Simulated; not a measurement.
# Nb2Pd2, PBE: a self-consistent calculation at fixed positions

Program: an electronic-structure code (development build), plane waves with its own PAW datasets. The cell is a known structure type with other elements put in, then strained and with its atoms displaced. It was generated, and needn't be a real material.

## Input

Lengths are in Å, energies in eV and positions fractional. Keys for the starting density, mixing and convergence are left out.

```yaml
crystal:
  lattice:
    - [3.259231, 0.002027, -0.003223]
    - [0.002027, 3.255183, 0.000988]
    - [-0.006105, 0.001871, 6.194263]
  atoms:
    - { symbol: Nb, position: [0.060541, 0.496045, 0.702379] }
    - { symbol: Nb, position: [0.475061, 0.927984, 0.342558] }
    - { symbol: Pd, position: [0.06309, 0.585563, 0.0814] }
    - { symbol: Pd, position: [0.455003, 0.959087, 0.893066] }
kpoints:
  mp_grid: { grid: [6, 6, 3], shift: [0.0, 0.0, 0.5] }
magnetization:
  spin_polarized: false
scf:
  occupations: { method: fermi_dirac }
  lower_state_search: "off"
hamiltonian:
  pseudopotentials: { kind: paw }
  xc: pbe
basis:
  ecutwfc: 420
```

## Result

- Free energy: -23046.7160 eV per cell, -5761.6790 eV per atom (its zero depends on the PAW datasets)
- Energy extrapolated to zero smearing: -23046.6570 eV per cell
- Valence electrons: 62
- k-points at the start of the run: 56
- Spin: not polarised

Electrons near each atom are the smooth valence density's integral over a sphere (radii in Å: Nb 1.40, Pd 1.40). The spheres may overlap, only waves up to 11 Å⁻¹ are summed, and the values aren't ionic charges.

| Atom | Electrons |
|---|---|
| Nb 1 | 11.71 |
| Nb 2 | 11.30 |
| Pd 3 | 18.19 |
| Pd 4 | 18.27 |

Long-wave Fourier components of the smooth valence density, as its integral over the cell times exp(-iG·r), in electrons:

| h k l | d, Å | Re | Im |
|---|---|---|---|
| 0 0 1 | 6.194 | 17.4 | 3.46 |
| 1 0 0 | 3.259 | -0.89 | -12.2 |
| 0 1 0 | 3.255 | 0.55 | 12.5 |
| 0 0 2 | 3.097 | 0.32 | 3.90 |
| 1 0 -1 | 2.887 | 1.04 | -4.22 |
| 0 1 1 | 2.882 | 2.36 | 6.28 |
| 1 0 1 | 2.882 | 3.65 | -5.78 |
| 0 1 -1 | 2.881 | -4.72 | 5.24 |
| 1 1 0 | 2.305 | -21.2 | 1.56 |
| 1 -1 0 | 2.302 | -26.7 | 1.76 |
| 1 0 -2 | 2.247 | 1.39 | 20.7 |
| 0 1 2 | 2.244 | -0.11 | 22.8 |
| 0 1 -2 | 2.243 | 0.34 | -18.6 |
| 1 0 2 | 2.243 | -0.17 | -21.9 |

This state isn't known to be the ground state.
